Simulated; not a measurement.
# Pd3Cm, a composed functional: a self-consistent calculation at fixed positions

Program: an electronic-structure code (development build), plane waves with its own PAW datasets. The cell matches entry 1524326 of the Crystallography Open Database, at 1.013 times its volume per atom.

## Input

Lengths are in Å, energies in eV and positions fractional. Keys for the starting density, mixing and convergence are left out.

```yaml
crystal:
  lattice:
    - [4.16502045, 0.0, 0.0]
    - [0.0, 4.16502045, 0.0]
    - [0.0, 0.0, 4.16502045]
  atoms:
    - { symbol: Pd, position: [0.0, 0.5, 0.5], spin: 1.0 }
    - { symbol: Pd, position: [0.5, 0.0, 0.5], spin: 1.0 }
    - { symbol: Pd, position: [0.5, 0.5, 0.0], spin: 1.0 }
    - { symbol: Cm, position: [0.0, 0.0, 0.0], spin: 7.0 }
kpoints:
  mp_grid: { grid: [3, 3, 3], shift: [0, 0, 0] }
magnetization:
  spin_polarized: true
scf:
  occupations: { method: fermi_dirac, width: 0.0395 }
hamiltonian:
  pseudopotentials: { kind: paw }
  xc:
    exchange: pbe
    correlation: pbe
    exx: [{ coeff: 0.377, omega: 1.186 }, { coeff: 0.057 }]
basis:
  ecutwfc: 420
```

## Result

The hybrid ran on the mesh above. Its free energy and density were then corrected to a 4×4×4 mesh, by adding the change that a PBE run showed between the two meshes.

- Free energy: -37122.4963 eV per cell, -9280.6241 eV per atom (its zero depends on the PAW datasets)
- Valence electrons: 72
- k-points at the start of the run: 4
- Spin: collinear
- Total spin moment of the cell: about 7.1 μB

Electrons near each atom are the smooth valence density's integral over a sphere (radii in Å: Pd 1.40, Cm 1.40). The spheres may overlap, only waves up to 11 Å⁻¹ are summed, and the values aren't ionic charges. The spin moments are the program's own, from other spheres that don't overlap.

| Atom | Electrons | Spin moment, μB |
|---|---|---|
| Pd 1 | 17.35 | -0.02 |
| Pd 2 | 17.35 | -0.02 |
| Pd 3 | 17.35 | -0.02 |
| Cm 4 | 15.46 | 6.79 |

Long-wave Fourier components of the smooth valence density, as its integral over the cell times exp(-iG·r), in electrons:

| h k l | d, Å | Re | Im |
|---|---|---|---|
| 0 0 1 | 4.165 | -1.80 | 0.00 |
| 0 1 0 | 4.165 | -1.80 | 0.00 |
| 1 0 0 | 4.165 | -1.80 | 0.00 |
| 0 1 1 | 2.945 | -2.14 | 0.00 |
| 0 1 -1 | 2.945 | -2.14 | 0.00 |
| 1 0 1 | 2.945 | -2.14 | 0.00 |
| 1 0 -1 | 2.945 | -2.14 | 0.00 |
| 1 1 0 | 2.945 | -2.14 | 0.00 |
| 1 -1 0 | 2.945 | -2.14 | 0.00 |
| 1 1 1 | 2.405 | 35.7 | 0.00 |
| 1 1 -1 | 2.405 | 35.7 | 0.00 |
| 1 -1 1 | 2.405 | 35.7 | 0.00 |
| 1 -1 -1 | 2.405 | 35.7 | 0.00 |
| 0 0 2 | 2.083 | 29.5 | 0.00 |

This state isn't known to be the ground state. An open f shell has many self-consistent states, and a run often ends in a higher one.
